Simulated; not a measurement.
# ZrF, PBEsol: a self-consistent calculation at fixed positions

Program: an electronic-structure code (development build), plane waves with its own PAW datasets. The cell is a known structure type with other elements put in, at an estimated volume. It was generated, and needn't be a real material.

## Input

Lengths are in Å, energies in eV and positions fractional. Keys for the starting density, mixing and convergence are left out.

```yaml
crystal:
  lattice:
    - [0.0, 2.37706, 2.37706]
    - [2.37706, 0.0, 2.37706]
    - [2.37706, 2.37706, 0.0]
  atoms:
    - { symbol: Zr, position: [0.0, 0.0, 0.0] }
    - { symbol: F, position: [0.5, 0.5, 0.5] }
kpoints:
  mp_grid: { grid: [7, 7, 7], shift: [0.0, 0.0, 0.0] }
magnetization:
  spin_polarized: false
scf:
  occupations: { method: cold, width: 0.0177 }
  lower_state_search: "off"
hamiltonian:
  pseudopotentials: { kind: paw }
  xc: pbesol
basis:
  ecutwfc: 420
```

## Result

- Free energy: -4928.9160 eV per cell, -2464.4580 eV per atom (its zero depends on the PAW datasets)
- Energy extrapolated to zero smearing: -4928.9159 eV per cell
- Valence electrons: 19
- k-points at the start of the run: 20
- Spin: not polarised

Electrons near each atom are the smooth valence density's integral over a sphere (radii in Å: Zr 1.40, F 0.96). The spheres may overlap, only waves up to 11 Å⁻¹ are summed, and the values aren't ionic charges.

| Atom | Electrons |
|---|---|
| Zr 1 | 10.12 |
| F 2 | 6.75 |

Long-wave Fourier components of the smooth valence density, as its integral over the cell times exp(-iG·r), in electrons:

| h k l | d, Å | Re | Im |
|---|---|---|---|
| 1 1 1 | 2.745 | 0.24 | 0.00 |
| 0 0 1 | 2.745 | 0.24 | 0.00 |
| 0 1 0 | 2.745 | 0.24 | 0.00 |
| 1 0 0 | 2.745 | 0.24 | 0.00 |
| 0 1 1 | 2.377 | 8.83 | 0.00 |
| 1 0 1 | 2.377 | 8.83 | 0.00 |
| 1 1 0 | 2.377 | 8.83 | 0.00 |
| 1 1 2 | 1.681 | 5.33 | 0.00 |
| 1 -1 0 | 1.681 | 5.33 | 0.00 |
| 0 1 -1 | 1.681 | 5.33 | 0.00 |
| 1 0 -1 | 1.681 | 5.33 | 0.00 |
| 1 2 1 | 1.681 | 5.33 | 0.00 |
| 2 1 1 | 1.681 | 5.33 | 0.00 |
| 0 2 1 | 1.433 | -1.32 | 0.00 |

This state isn't known to be the ground state.
